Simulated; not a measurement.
# Na2Gd2S4, PBE +U: a self-consistent calculation at fixed positions

Program: an electronic-structure code (development build), plane waves with its own PAW datasets. The cell matches entry 2019540 of the Crystallography Open Database, at 0.993 times its volume per atom.

## Input

Lengths are in Å, energies in eV and positions fractional. Keys for the starting density, mixing and convergence are left out.

```yaml
crystal:
  lattice:
    - [0.0, 2.31210145, 13.2219286]
    - [-2.00234595, -1.1560607, 13.2219286]
    - [2.00234595, -1.1560607, 13.2219286]
  atoms:
    - { symbol: Na, position: [0.0, 0.0, 0.0] }
    - { symbol: Na, position: [0.5, 0.5, 0.5] }
    - { symbol: Gd, position: [0.25, 0.25, 0.25], spin: 7.0 }
    - { symbol: Gd, position: [0.75, 0.75, 0.75], spin: -7.0 }
    - { symbol: S, position: [0.12166, 0.12166, 0.12166] }
    - { symbol: S, position: [0.62166, 0.62166, 0.62166] }
    - { symbol: S, position: [0.37834, 0.37834, 0.37834] }
    - { symbol: S, position: [0.87834, 0.87834, 0.87834] }
kpoints:
  mp_grid: { grid: [5, 5, 5], shift: [0.5, 0.5, 0.5] }
magnetization:
  spin_polarized: true
scf:
  occupations: { method: fermi_dirac }
hamiltonian:
  pseudopotentials: { kind: paw }
  xc: pbe
  hubbard:
    projectors: all-electron-ortho-atomic
    sites: [{ species: Gd, l: f, u: 4.06, j: 0.75 }]
basis:
  ecutwfc: 420
```

## Result

- Free energy: -25260.0015 eV per cell, -3157.5002 eV per atom (its zero depends on the PAW datasets)
- Energy extrapolated to zero smearing: -25260.0015 eV per cell
- Valence electrons: 78
- k-points at the start of the run: 19
- Spin: collinear
- Total spin moment of the cell: about 0.0 μB

Electrons near each atom are the smooth valence density's integral over a sphere (radii in Å: Na 1.40, Gd 1.40, S 1.32). The spheres may overlap, only waves up to 11 Å⁻¹ are summed, and the values aren't ionic charges. The spin moments are the program's own, from other spheres that don't overlap.

| Atom | Electrons | Spin moment, μB |
|---|---|---|
| Na 1 | 8.26 | 0.00 |
| Na 2 | 8.26 | 0.00 |
| Gd 3 | 15.67 | 6.95 |
| Gd 4 | 15.67 | -6.95 |
| S 5 | 5.41 | 0.03 |
| S 6 | 5.41 | -0.03 |
| S 7 | 5.41 | 0.03 |
| S 8 | 5.41 | -0.03 |

Long-wave Fourier components of the smooth valence density, as its integral over the cell times exp(-iG·r), in electrons:

| h k l | d, Å | Re | Im |
|---|---|---|---|
| 2 2 2 | 6.611 | -17.3 | 0.00 |
| 1 1 0 | 3.416 | -8.37 | 0.00 |
| 1 0 1 | 3.416 | -8.37 | 0.00 |
| 0 1 1 | 3.416 | -8.37 | 0.00 |
| 4 4 4 | 3.305 | 24.1 | 0.00 |
| 1 2 1 | 3.274 | 23.6 | 0.00 |
| 1 1 2 | 3.274 | 23.6 | 0.00 |
| 2 1 1 | 3.274 | 23.6 | 0.00 |
| 3 3 2 | 2.842 | 42.4 | 0.00 |
| 3 2 3 | 2.842 | 42.4 | 0.00 |
| 2 3 3 | 2.842 | 42.4 | 0.00 |
| 3 4 3 | 2.611 | -3.95 | 0.00 |
| 3 3 4 | 2.611 | -3.95 | 0.00 |
| 4 3 3 | 2.611 | -3.95 | 0.00 |

This state isn't known to be the ground state.
